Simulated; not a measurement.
# Se4In2Zn, PBE: a self-consistent calculation at fixed positions

Program: an electronic-structure code (development build), plane waves with its own PAW datasets. The cell matches entry 1537376 of the Crystallography Open Database, at 1.010 times its volume per atom.

## Input

Lengths are in Å, energies in eV and positions fractional. Keys for the starting density, mixing and convergence are left out.

```yaml
crystal:
  lattice:
    - [0.0, 5.728947, 0.0]
    - [5.728947, 0.0, 0.0]
    - [2.864473, 2.864473, -5.727944]
  atoms:
    - { symbol: Se, position: [0.35, 0.39, 0.74] }
    - { symbol: Se, position: [0.61, 0.09, 0.26] }
    - { symbol: Se, position: [0.91, 0.87, 0.74] }
    - { symbol: Se, position: [0.13, 0.65, 0.26] }
    - { symbol: In, position: [0.75, 0.25, 0.5] }
    - { symbol: Zn, position: [0.0, 0.0, 0.0] }
    - { symbol: In, position: [0.5, 0.5, 0.0] }
kpoints:
  mp_grid: { grid: [4, 4, 3], shift: [0.5, 0.5, 0.5] }
magnetization:
  spin_polarized: false
scf:
  occupations: { method: cold, width: 0.2574 }
  lower_state_search: "off"
hamiltonian:
  pseudopotentials: { kind: paw }
  xc: pbe
basis:
  ecutwfc: 420
```

## Result

- Free energy: -36395.1350 eV per cell, -5199.3050 eV per atom (its zero depends on the PAW datasets)
- Energy extrapolated to zero smearing: -36395.1350 eV per cell
- Valence electrons: 102
- k-points at the start of the run: 24
- Spin: not polarised

Electrons near each atom are the smooth valence density's integral over a sphere (radii in Å: Se 1.40, In 1.40, Zn 1.40). The spheres may overlap, only waves up to 11 Å⁻¹ are summed, and the values aren't ionic charges.

| Atom | Electrons |
|---|---|
| Se 1 | 15.05 |
| Se 2 | 15.05 |
| Se 3 | 15.05 |
| Se 4 | 15.05 |
| In 5 | 11.54 |
| Zn 6 | 11.33 |
| In 7 | 11.52 |

Long-wave Fourier components of the smooth valence density, as its integral over the cell times exp(-iG·r), in electrons:

| h k l | d, Å | Re | Im |
|---|---|---|---|
| 0 0 1 | 5.728 | 7.04 | 0.00 |
| 0 1 0 | 5.124 | 2.34 | -5.29 |
| 0 1 1 | 5.124 | 2.34 | 5.29 |
| 1 0 0 | 5.124 | 2.34 | 5.29 |
| 1 0 1 | 5.124 | 2.34 | -5.29 |
| 1 1 1 | 4.051 | 8.91 | 0.00 |
| 1 -1 0 | 4.051 | 8.91 | 0.00 |
| 1 1 0 | 3.307 | 25.2 | 45.4 |
| 1 1 2 | 3.307 | 25.2 | -45.4 |
| 1 -1 1 | 3.307 | 25.2 | 45.4 |
| 1 -1 -1 | 3.307 | 25.2 | -45.4 |
| 0 1 -1 | 3.178 | -1.36 | 11.3 |
| 1 0 -1 | 3.178 | -1.36 | -11.3 |
| 0 1 2 | 3.178 | -1.36 | -11.3 |

This state isn't known to be the ground state.
